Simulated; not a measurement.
# O5Li5Bi, a composed functional: a self-consistent calculation at fixed positions

Program: an electronic-structure code (development build), plane waves with its own PAW datasets. The cell is a known structure type with other elements put in, at an estimated volume, with no exact symmetry. It was generated, and needn't be a real material.

## Input

Lengths are in Å, energies in eV and positions fractional. Keys for the starting density, mixing and convergence are left out.

```yaml
crystal:
  lattice:
    - [0.00329436, 4.21874565, 0.0178182]
    - [5.08713513, -2.10541621, -0.03174453]
    - [2.0502955, -0.02248388, -5.63280021]
  atoms:
    - { symbol: O, position: [0.513777, 0.963781, 0.900592] }
    - { symbol: O, position: [0.85766, 0.697575, 0.272009] }
    - { symbol: Li, position: [0.339168, 0.605517, 0.376318] }
    - { symbol: Bi, position: [0.964983, 0.008776, 0.018737] }
    - { symbol: Li, position: [0.711099, 0.442306, 0.666844] }
    - { symbol: O, position: [0.113784, 0.263387, 0.670494] }
    - { symbol: Li, position: [0.972376, 0.932917, 0.447651] }
    - { symbol: Li, position: [0.59072, 0.30048, 0.166941] }
    - { symbol: O, position: [0.903781, 0.677682, 0.805243] }
    - { symbol: O, position: [0.12798, 0.303421, 0.176613] }
    - { symbol: Li, position: [0.346728, 0.566465, 0.869228] }
kpoints:
  mp_grid: { grid: [5, 4, 3], shift: [0.5, 0.0, 0.0] }
magnetization:
  spin_polarized: false
scf:
  occupations: { method: fermi_dirac }
  lower_state_search: "off"
hamiltonian:
  pseudopotentials: { kind: paw }
  xc: { exchange: r2scan, correlation: pbe }
basis:
  ecutwfc: 500
```

## Result

- Free energy: -16279.0215 eV per cell, -1479.9110 eV per atom (its zero depends on the PAW datasets)
- Energy extrapolated to zero smearing: -16279.0212 eV per cell
- Valence electrons: 60
- k-points at the start of the run: 31
- Spin: not polarised

Electrons near each atom are the smooth valence density's integral over a sphere (radii in Å: O 0.95, Li 1.40, Bi 1.40). The spheres may overlap, only waves up to 11 Å⁻¹ are summed, and the values aren't ionic charges.

| Atom | Electrons |
|---|---|
| O 1 | 5.68 |
| O 2 | 5.91 |
| Li 3 | 2.90 |
| Bi 4 | 13.66 |
| Li 5 | 3.71 |
| O 6 | 5.68 |
| Li 7 | 3.57 |
| Li 8 | 2.94 |
| O 9 | 5.66 |
| O 10 | 5.75 |
| Li 11 | 3.42 |

Long-wave Fourier components of the smooth valence density, as the integral over the cell of the density times exp(-iG·r), in electrons:

| h k l | d, Å | Re | Im |
|---|---|---|---|
| 0 0 1 | 5.623 | 15.1 | 1.22 |
| 0 1 0 | 4.774 | 4.99 | 0.43 |
| 0 1 1 | 4.486 | 11.5 | 0.26 |
| 1 0 0 | 3.865 | 17.1 | 2.47 |
| 1 -1 0 | 3.853 | 14.9 | 2.95 |
| 1 -1 -1 | 3.422 | 2.17 | 8.18 |
| 1 0 1 | 3.402 | 2.72 | -0.72 |
| 0 1 -1 | 3.142 | 10.2 | -0.48 |
| 1 0 -1 | 3.005 | 1.94 | 4.18 |
| 1 -1 1 | 2.980 | 2.00 | -2.05 |
| 0 1 2 | 2.902 | -1.03 | 1.38 |
| 0 0 2 | 2.812 | -4.73 | 0.65 |
| 1 -2 -1 | 2.601 | 6.75 | 7.53 |
| 1 1 1 | 2.600 | 4.06 | -0.67 |

This state isn't known to be the ground state.
